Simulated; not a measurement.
# FNa, PBE: a self-consistent calculation at fixed positions

Program: an electronic-structure code (development build), plane waves with its own PAW datasets. The system is an isolated atom, molecule or cluster in a periodic box.

## Input

Lengths are in Å, energies in eV and positions fractional. Keys for the starting density, mixing and convergence are left out.

```yaml
crystal:
  lattice:
    - [10.421002, 0.0, 0.0]
    - [0.0, 12.476126, 0.0]
    - [0.0, 0.0, 10.217175]
  atoms:
    - { symbol: F, position: [0.496933, 0.909772, 0.254915] }
    - { symbol: Na, position: [0.469897, 0.131127, 0.146807] }
kpoints:
  mp_grid: { grid: [1, 1, 1], shift: [0.0, 0.0, 0.0] }
magnetization:
  spin_polarized: false
scf:
  occupations: { method: fermi_dirac }
  lower_state_search: "off"
hamiltonian:
  pseudopotentials: { kind: paw }
  xc: pbe
basis:
  ecutwfc: 420
```

## Result

- Free energy: -2293.3134 eV per cell, -1146.6567 eV per atom (its zero depends on the PAW datasets)
- Energy extrapolated to zero smearing: -2293.3042 eV per cell
- Valence electrons: 16
- k-points at the start of the run: 1
- Spin: not polarised

Electrons near each atom are the smooth valence density's integral over a sphere (radii in Å: F 0.96, Na 1.40). The spheres may overlap, only waves up to 11 Å⁻¹ are summed, and the values aren't ionic charges.

| Atom | Electrons |
|---|---|
| F 1 | 6.56 |
| Na 2 | 8.03 |

Long-wave Fourier components of the smooth valence density, as its integral over the cell times exp(-iG·r), in electrons:

| h k l | d, Å | Re | Im |
|---|---|---|---|
| 0 1 0 | 12.476 | 12.0 | -1.84 |
| 1 0 0 | 10.421 | -15.4 | -1.66 |
| 0 0 1 | 10.217 | 4.61 | -13.9 |
| 1 1 0 | 7.998 | -12.6 | 0.62 |
| 1 -1 0 | 7.998 | -10.5 | -2.89 |
| 0 1 1 | 7.905 | 2.38 | -14.2 |
| 0 1 -1 | 7.905 | 3.76 | 6.95 |
| 1 0 1 | 7.296 | -5.77 | 12.6 |
| 1 0 -1 | 7.296 | -3.13 | -14.4 |
| 1 1 1 | 6.298 | -3.87 | 13.9 |
| 1 1 -1 | 6.298 | -3.34 | -8.09 |
| 1 -1 1 | 6.298 | -3.87 | 5.35 |
| 1 -1 -1 | 6.298 | -0.75 | -13.5 |
| 0 2 0 | 6.238 | 2.54 | -1.29 |

This state isn't known to be the ground state.
